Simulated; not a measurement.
# Cu2As2O7N, LDA: a self-consistent calculation at fixed positions

Program: an electronic-structure code (development build), plane waves with its own PAW datasets. The cell is a crystal's, with a point defect. It was generated, and needn't be a real material.

## Input

Lengths are in Å, energies in eV and positions fractional. Keys for the starting density, mixing and convergence are left out.

```yaml
crystal:
  lattice:
    - [3.631796, 4.284813, -0.011824]
    - [3.662072, -4.310776, 0.038234]
    - [1.710132, 0.021471, -4.715565]
  atoms:
    - { symbol: Cu, position: [0.313571, 0.680473, 0.490727] }
    - { symbol: Cu, position: [0.6784, 0.31102, 0.506923] }
    - { symbol: As, position: [0.193505, 0.198746, 0.082661] }
    - { symbol: As, position: [0.795025, 0.788163, 0.909697] }
    - { symbol: O, position: [0.011243, 0.002967, 0.989213] }
    - { symbol: O, position: [0.391405, 0.399104, 0.761883] }
    - { symbol: O, position: [0.604282, 0.613159, 0.232349] }
    - { symbol: O, position: [0.390966, 0.060653, 0.283551] }
    - { symbol: O, position: [0.934883, 0.597661, 0.699624] }
    - { symbol: O, position: [0.615409, 0.9379, 0.690236] }
    - { symbol: O, position: [0.057692, 0.381785, 0.298315] }
    - { symbol: "N", position: [0.768477, 0.280794, 0.985007] }
kpoints:
  mp_grid: { grid: [4, 4, 4], shift: [0.0, 0.5, 0.5] }
magnetization:
  spin_polarized: false
scf:
  occupations: { method: fermi_dirac }
  lower_state_search: "off"
hamiltonian:
  pseudopotentials: { kind: paw }
  xc: lda
basis:
  ecutwfc: 420
```

## Result

- Free energy: -26903.1441 eV per cell, -2241.9287 eV per atom (its zero depends on the PAW datasets)
- Energy extrapolated to zero smearing: -26902.9994 eV per cell
- Valence electrons: 115
- k-points at the start of the run: 32
- Spin: not polarised

Electrons near each atom are the smooth valence density's integral over a sphere (radii in Å: Cu 1.40, As 1.40, O 0.95, N 1.02). The spheres may overlap, only waves up to 11 Å⁻¹ are summed, and the values aren't ionic charges.

| Atom | Electrons |
|---|---|
| Cu 1 | 18.50 |
| Cu 2 | 18.46 |
| As 3 | 16.16 |
| As 4 | 15.66 |
| O 5 | 5.96 |
| O 6 | 5.68 |
| O 7 | 5.70 |
| O 8 | 5.54 |
| O 9 | 5.54 |
| O 10 | 5.55 |
| O 11 | 5.58 |
| N 12 | 4.17 |

Long-wave Fourier components of the smooth valence density, as its integral over the cell times exp(-iG·r), in electrons:

| h k l | d, Å | Re | Im |
|---|---|---|---|
| 0 1 0 | 5.392 | -9.00 | -4.67 |
| 1 0 0 | 5.337 | -7.20 | 4.08 |
| 0 0 1 | 4.721 | -8.55 | 0.70 |
| 1 -1 0 | 4.298 | 3.21 | 0.35 |
| 1 0 1 | 4.132 | 6.75 | 3.57 |
| 0 1 1 | 4.117 | 8.61 | -4.36 |
| 1 1 0 | 3.433 | 5.19 | -2.00 |
| 1 1 1 | 3.370 | -51.8 | -4.62 |
| 1 -1 1 | 3.197 | 43.2 | -0.66 |
| 0 1 -1 | 3.170 | 30.9 | -2.51 |
| 1 -1 -1 | 3.160 | 40.2 | -1.84 |
| 1 0 -1 | 3.141 | 35.8 | 2.39 |
| 0 2 0 | 2.696 | -23.5 | -1.21 |
| 2 0 0 | 2.668 | -22.5 | -1.65 |

This state isn't known to be the ground state.
